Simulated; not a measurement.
# CuI2, PBE: a self-consistent calculation at fixed positions

Program: an electronic-structure code (development build), plane waves with its own PAW datasets. The cell is a known structure type with other elements put in, then strained and with its atoms displaced. It was generated, and needn't be a real material.

## Input

Lengths are in Å, energies in eV and positions fractional. Keys for the starting density, mixing and convergence are left out.

```yaml
crystal:
  lattice:
    - [4.211542, -0.001565, -0.005634]
    - [-2.107127, 3.64149, -0.007661]
    - [-0.008285, -2.446867, 6.857886]
  atoms:
    - { symbol: Cu, position: [0.965875, 0.015709, 0.985726] }
    - { symbol: I, position: [0.267396, 0.522176, 0.713193] }
    - { symbol: I, position: [0.599406, 0.341541, 0.234059] }
kpoints:
  mp_grid: { grid: [5, 5, 3], shift: [0.0, 0.5, 0.0] }
magnetization:
  spin_polarized: false
scf:
  occupations: { method: fermi_dirac }
  lower_state_search: "off"
hamiltonian:
  pseudopotentials: { kind: paw }
  xc: pbe
basis:
  ecutwfc: 420
```

## Result

- Free energy: -21650.8304 eV per cell, -7216.9435 eV per atom (its zero depends on the PAW datasets)
- Energy extrapolated to zero smearing: -21650.7677 eV per cell
- Valence electrons: 53
- k-points at the start of the run: 38
- Spin: not polarised

Electrons near each atom are the smooth valence density's integral over a sphere (radii in Å: Cu 1.40, I 1.40). The spheres may overlap, only waves up to 11 Å⁻¹ are summed, and the values aren't ionic charges.

| Atom | Electrons |
|---|---|
| Cu 1 | 18.08 |
| I 2 | 14.97 |
| I 3 | 14.99 |

Long-wave Fourier components of the smooth valence density, as its integral over the cell times exp(-iG·r), in electrons:

| h k l | d, Å | Re | Im |
|---|---|---|---|
| 0 0 1 | 6.851 | 15.8 | 1.28 |
| 1 -1 0 | 3.590 | 13.9 | 4.78 |
| 0 1 -1 | 3.588 | 28.4 | 0.64 |
| 1 0 0 | 3.585 | 4.51 | -1.45 |
| 1 0 -1 | 3.441 | -2.85 | -2.76 |
| 1 -1 1 | 3.437 | -7.96 | 2.54 |
| 0 1 0 | 3.425 | -1.88 | -9.32 |
| 0 0 2 | 3.425 | -5.98 | -4.53 |
| 0 1 -2 | 2.979 | 29.1 | -2.51 |
| 1 -1 -1 | 2.973 | 33.8 | -0.26 |
| 1 0 1 | 2.965 | 28.7 | 14.2 |
| 1 0 -2 | 2.734 | 25.2 | 1.47 |
| 1 -1 2 | 2.729 | 15.2 | 7.55 |
| 0 1 1 | 2.718 | 6.47 | -5.16 |

This state isn't known to be the ground state.
